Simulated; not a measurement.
# Se8Na16, a composed functional: a self-consistent calculation at fixed positions

Program: an electronic-structure code (development build), plane waves with its own PAW datasets. The cell is strained, with displaced atoms. It was generated, and needn't be a real material.

## Input

Lengths are in Å, energies in eV and positions fractional. Keys for the starting density, mixing and convergence are left out.

```yaml
crystal:
  lattice:
    - [-3.585288, 6.740669, 3.476167]
    - [6.760562, -0.288388, 7.119097]
    - [6.661088, 6.580382, -0.188914]
  atoms:
    - { symbol: Se, position: [0.020601, 0.962389, 0.996586] }
    - { symbol: Se, position: [0.006908, 0.016586, 0.505426] }
    - { symbol: Se, position: [0.98878, 0.513949, 0.984025] }
    - { symbol: Se, position: [0.987198, 0.497668, 0.511265] }
    - { symbol: Se, position: [0.51002, 0.739142, 0.992899] }
    - { symbol: Se, position: [0.490079, 0.796309, 0.459181] }
    - { symbol: Se, position: [0.534955, 0.227336, 0.970275] }
    - { symbol: Se, position: [0.520036, 0.294695, 0.486627] }
    - { symbol: Na, position: [0.136571, 0.216594, 0.114255] }
    - { symbol: Na, position: [0.138077, 0.196871, 0.624369] }
    - { symbol: Na, position: [0.160861, 0.682167, 0.132673] }
    - { symbol: Na, position: [0.16363, 0.689455, 0.589562] }
    - { symbol: Na, position: [0.64243, 0.958589, 0.095965] }
    - { symbol: Na, position: [0.610309, 0.928957, 0.624009] }
    - { symbol: Na, position: [0.648742, 0.451536, 0.139269] }
    - { symbol: Na, position: [0.664919, 0.433732, 0.589711] }
    - { symbol: Na, position: [0.387864, 0.553393, 0.364691] }
    - { symbol: Na, position: [0.377729, 0.560482, 0.857058] }
    - { symbol: Na, position: [0.375061, 0.066338, 0.393136] }
    - { symbol: Na, position: [0.347327, 0.041952, 0.890529] }
    - { symbol: Na, position: [0.840763, 0.304953, 0.360582] }
    - { symbol: Na, position: [0.906436, 0.268988, 0.890546] }
    - { symbol: Na, position: [0.847357, 0.847107, 0.371773] }
    - { symbol: Na, position: [0.842645, 0.816052, 0.906865] }
kpoints:
  mp_grid: { grid: [3, 2, 3], shift: [0.5, 0.0, 0.0] }
magnetization:
  spin_polarized: false
scf:
  occupations: { method: cold, width: 0.0273 }
  lower_state_search: "off"
hamiltonian:
  pseudopotentials: { kind: paw }
  xc: { exchange: { b88: 0.76, rpw86: 0.24 }, correlation: lda }
basis:
  ecutwfc: 420
```

## Result

- Free energy: -68244.8873 eV per cell, -2843.5370 eV per atom (its zero depends on the PAW datasets)
- Energy extrapolated to zero smearing: -68244.8873 eV per cell
- Valence electrons: 272
- k-points at the start of the run: 10
- Spin: not polarised

Electrons near each atom are the smooth valence density's integral over a sphere (radii in Å: Se 1.40, Na 1.40). The spheres may overlap, only waves up to 11 Å⁻¹ are summed, and the values aren't ionic charges.

| Atom | Electrons |
|---|---|
| Se 1 | 15.13 |
| Se 2 | 15.04 |
| Se 3 | 15.05 |
| Se 4 | 15.07 |
| Se 5 | 15.12 |
| Se 6 | 15.12 |
| Se 7 | 15.05 |
| Se 8 | 15.18 |
| Na 9 | 8.21 |
| Na 10 | 8.27 |
| Na 11 | 8.27 |
| Na 12 | 8.29 |
| Na 13 | 8.33 |
| Na 14 | 8.26 |
| Na 15 | 8.30 |
| Na 16 | 8.47 |
| Na 17 | 8.31 |
| Na 18 | 8.20 |
| Na 19 | 8.28 |
| Na 20 | 8.32 |
| Na 21 | 8.33 |
| Na 22 | 8.25 |
| Na 23 | 8.23 |
| Na 24 | 8.39 |

Long-wave Fourier components of the smooth valence density, as its integral over the cell times exp(-iG·r), in electrons:

| h k l | d, Å | Re | Im |
|---|---|---|---|
| 0 1 0 | 8.646 | 3.14 | 0.95 |
| 0 1 1 | 8.074 | 7.90 | 9.80 |
| 1 0 0 | 8.022 | -3.07 | 5.34 |
| 0 0 1 | 7.979 | 0.27 | -2.52 |
| 1 0 1 | 6.724 | 8.13 | 7.08 |
| 1 -1 0 | 6.389 | -6.84 | 1.60 |
| 1 1 1 | 6.182 | -5.09 | -0.40 |
| 1 1 0 | 5.477 | 5.21 | -6.73 |
| 1 -1 -1 | 5.301 | 1.86 | 1.39 |
| 1 0 -1 | 4.977 | 0.49 | -2.77 |
| 0 2 1 | 4.896 | -1.34 | -14.1 |
| 0 1 -1 | 4.832 | 0.76 | 4.45 |
| 1 -1 1 | 4.723 | 2.28 | 0.86 |
| 0 1 2 | 4.531 | 7.01 | 9.37 |

This state isn't known to be the ground state.
